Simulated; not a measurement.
# VCo, a composed functional +U: a self-consistent calculation at fixed positions

Program: an electronic-structure code (development build), plane waves with its own PAW datasets. The cell is a known structure type with other elements put in, at an estimated volume. It was generated, and needn't be a real material.

## Input

Lengths are in Å, energies in eV and positions fractional. Keys for the starting density, mixing and convergence are left out.

```yaml
crystal:
  lattice:
    - [2.879222, 0.0, 0.0]
    - [0.0, 2.879222, 0.0]
    - [0.0, 0.0, 2.879222]
  atoms:
    - { symbol: V, position: [0.5, 0.5, 0.5] }
    - { symbol: Co, position: [0.0, 0.0, 0.0] }
kpoints:
  mp_grid: { grid: [6, 6, 6], shift: [0.0, 0.0, 0.0] }
magnetization:
  spin_polarized: false
scf:
  occupations: { method: gaussian, width: 0.0444 }
  lower_state_search: "off"
hamiltonian:
  pseudopotentials: { kind: paw }
  xc:
    exchange: { pbe: { weight: 1.0, kappa: 1.249, mu: 0.2757 } }
    correlation: pbesol
  hubbard:
    projectors: atomic
    sites:
      - { species: Co, l: d, u: 6.38, j: 0.79 }
      - { species: V, l: d, u: 2.74, j: 0.93 }
basis:
  ecutwfc: 420
```

## Result

- Free energy: -8088.7485 eV per cell, -4044.3743 eV per atom (its zero depends on the PAW datasets)
- Energy extrapolated to zero smearing: -8088.7441 eV per cell
- Valence electrons: 30
- k-points at the start of the run: 20
- Spin: not polarised

Electrons near each atom are the smooth valence density's integral over a sphere (radii in Å: V 1.40, Co 1.39). The spheres may overlap, only waves up to 11 Å⁻¹ are summed, and the values aren't ionic charges.

| Atom | Electrons |
|---|---|
| V 1 | 12.39 |
| Co 2 | 17.13 |

Eigenvalues of the Hubbard occupation matrices (for one spin):

- V 1 3d: 0.40 0.40 0.51 0.51 0.51
- Co 2 3d: 0.81 0.81 0.87 0.87 0.87

Long-wave Fourier components of the smooth valence density, as its integral over the cell times exp(-iG·r), in electrons:

| h k l | d, Å | Re | Im |
|---|---|---|---|
| 0 0 1 | 2.879 | 4.39 | 0.00 |
| 0 1 0 | 2.879 | 4.39 | 0.00 |
| 1 0 0 | 2.879 | 4.39 | 0.00 |
| 0 1 1 | 2.036 | 15.5 | 0.00 |
| 0 1 -1 | 2.036 | 15.5 | 0.00 |
| 1 0 1 | 2.036 | 15.5 | 0.00 |
| 1 0 -1 | 2.036 | 15.5 | 0.00 |
| 1 1 0 | 2.036 | 15.5 | 0.00 |
| 1 -1 0 | 2.036 | 15.5 | 0.00 |
| 1 1 1 | 1.662 | 3.54 | 0.00 |
| 1 1 -1 | 1.662 | 3.54 | 0.00 |
| 1 -1 1 | 1.662 | 3.54 | 0.00 |
| 1 -1 -1 | 1.662 | 3.54 | 0.00 |
| 0 0 2 | 1.440 | 10.2 | 0.00 |

This state isn't known to be the ground state.
